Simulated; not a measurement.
# AgSbN, PBEsol: a self-consistent calculation at fixed positions

Program: an electronic-structure code (development build), plane waves with its own PAW datasets. The cell is a known structure type with other elements put in, then strained and with its atoms displaced. It was generated, and needn't be a real material.

## Input

Lengths are in Å, energies in eV and positions fractional. Keys for the starting density, mixing and convergence are left out.

```yaml
crystal:
  lattice:
    - [-0.061085, 2.80683, 2.866749]
    - [2.724058, -0.013599, 2.819262]
    - [2.692724, 2.728009, 0.017735]
  atoms:
    - { symbol: Ag, position: [0.461957, 0.545971, 0.513151] }
    - { symbol: Sb, position: [0.976133, 0.041564, 0.969521] }
    - { symbol: "N", position: [0.30091, 0.225414, 0.19196] }
kpoints:
  mp_grid: { grid: [6, 6, 6], shift: [0.0, 0.0, 0.0] }
magnetization:
  spin_polarized: false
scf:
  occupations: { method: fermi_dirac }
  lower_state_search: "off"
hamiltonian:
  pseudopotentials: { kind: paw }
  xc: pbesol
basis:
  ecutwfc: 420
```

## Result

- Free energy: -14305.1897 eV per cell, -4768.3966 eV per atom (its zero depends on the PAW datasets)
- Energy extrapolated to zero smearing: -14305.1736 eV per cell
- Valence electrons: 39
- k-points at the start of the run: 112
- Spin: not polarised

Electrons near each atom are the smooth valence density's integral over a sphere (radii in Å: Ag 1.40, Sb 1.40, N 1.02). The spheres may overlap, only waves up to 11 Å⁻¹ are summed, and the values aren't ionic charges.

| Atom | Electrons |
|---|---|
| Ag 1 | 18.46 |
| Sb 2 | 13.25 |
| N 3 | 4.73 |

Long-wave Fourier components of the smooth valence density, as its integral over the cell times exp(-iG·r), in electrons:

| h k l | d, Å | Re | Im |
|---|---|---|---|
| 1 0 0 | 3.284 | -4.74 | -5.18 |
| 0 1 0 | 3.212 | -3.13 | -2.12 |
| 1 1 1 | 3.188 | -4.46 | 5.94 |
| 0 0 1 | 3.162 | -2.75 | -0.43 |
| 1 1 0 | 2.833 | 17.3 | -1.01 |
| 1 0 1 | 2.772 | 16.4 | 4.44 |
| 0 1 1 | 2.738 | 16.4 | -6.31 |
| 2 1 1 | 2.005 | 16.0 | 1.99 |
| 1 -1 0 | 1.981 | 14.2 | 5.56 |
| 1 0 -1 | 1.979 | 15.1 | 1.12 |
| 0 1 -1 | 1.959 | 15.0 | -4.56 |
| 1 2 1 | 1.959 | 14.8 | -3.68 |
| 1 1 2 | 1.916 | 14.6 | 0.79 |
| 2 1 0 | 1.721 | -0.99 | 0.22 |

This state isn't known to be the ground state.
